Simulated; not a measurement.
# Ba2Ag2Bi2, r2SCAN: a self-consistent calculation at fixed positions

Program: an electronic-structure code (development build), plane waves with its own PAW datasets. The cell matches entry 2200912 of the Crystallography Open Database, at 1.040 times its volume per atom.

## Input

Lengths are in Å, energies in eV and positions fractional. Keys for the starting density, mixing and convergence are left out.

```yaml
crystal:
  lattice:
    - [5.0072, 0.0, 0.0]
    - [-2.5036, 4.336365, 0.0]
    - [0.0, 0.0, 9.244926]
  atoms:
    - { symbol: Ba, position: [0.0, 0.0, 0.0] }
    - { symbol: Ba, position: [0.0, 0.0, 0.5] }
    - { symbol: Ag, position: [0.3333, 0.6667, 0.25] }
    - { symbol: Ag, position: [0.6666, 0.3333, 0.75] }
    - { symbol: Bi, position: [0.3333, 0.6667, 0.75] }
    - { symbol: Bi, position: [0.6666, 0.3333, 0.25] }
kpoints:
  mp_grid: { grid: [4, 4, 2], shift: [0.0, 0.0, 0.0] }
magnetization:
  spin_polarized: false
scf:
  occupations: { method: fermi_dirac }
  lower_state_search: "off"
hamiltonian:
  pseudopotentials: { kind: paw }
  xc: r2scan
basis:
  ecutwfc: 500
```

## Result

- Free energy: -51963.5904 eV per cell, -8660.5984 eV per atom (its zero depends on the PAW datasets)
- Energy extrapolated to zero smearing: -51963.5798 eV per cell
- Valence electrons: 88
- k-points at the start of the run: 14
- Spin: not polarised

Electrons near each atom are the smooth valence density's integral over a sphere (radii in Å: Ba 1.40, Ag 1.40, Bi 1.40). The spheres may overlap, only waves up to 11 Å⁻¹ are summed, and the values aren't ionic charges.

| Atom | Electrons |
|---|---|
| Ba 1 | 7.33 |
| Ba 2 | 7.33 |
| Ag 3 | 18.05 |
| Ag 4 | 18.05 |
| Bi 5 | 12.99 |
| Bi 6 | 12.99 |

Long-wave Fourier components of the smooth valence density, as its integral over the cell times exp(-iG·r), in electrons:

| h k l | d, Å | Re | Im |
|---|---|---|---|
| 0 0 2 | 4.622 | -42.2 | 0.00 |
| 0 1 0 | 4.336 | -15.2 | 0.00 |
| 1 0 0 | 4.336 | -15.2 | -0.01 |
| 1 -1 0 | 4.336 | -15.2 | -0.01 |
| 0 1 1 | 3.926 | 8.05 | 0.00 |
| 0 1 -1 | 3.926 | -8.05 | 0.00 |
| 1 0 1 | 3.926 | -8.04 | 0.00 |
| 1 0 -1 | 3.926 | 8.04 | 0.00 |
| 1 -1 1 | 3.926 | 8.04 | 0.00 |
| 1 -1 -1 | 3.926 | -8.04 | 0.00 |
| 0 1 2 | 3.163 | 28.9 | 0.00 |
| 0 1 -2 | 3.163 | 28.9 | 0.00 |
| 1 0 2 | 3.163 | 28.9 | 0.01 |
| 1 0 -2 | 3.163 | 28.9 | 0.01 |

This state isn't known to be the ground state.
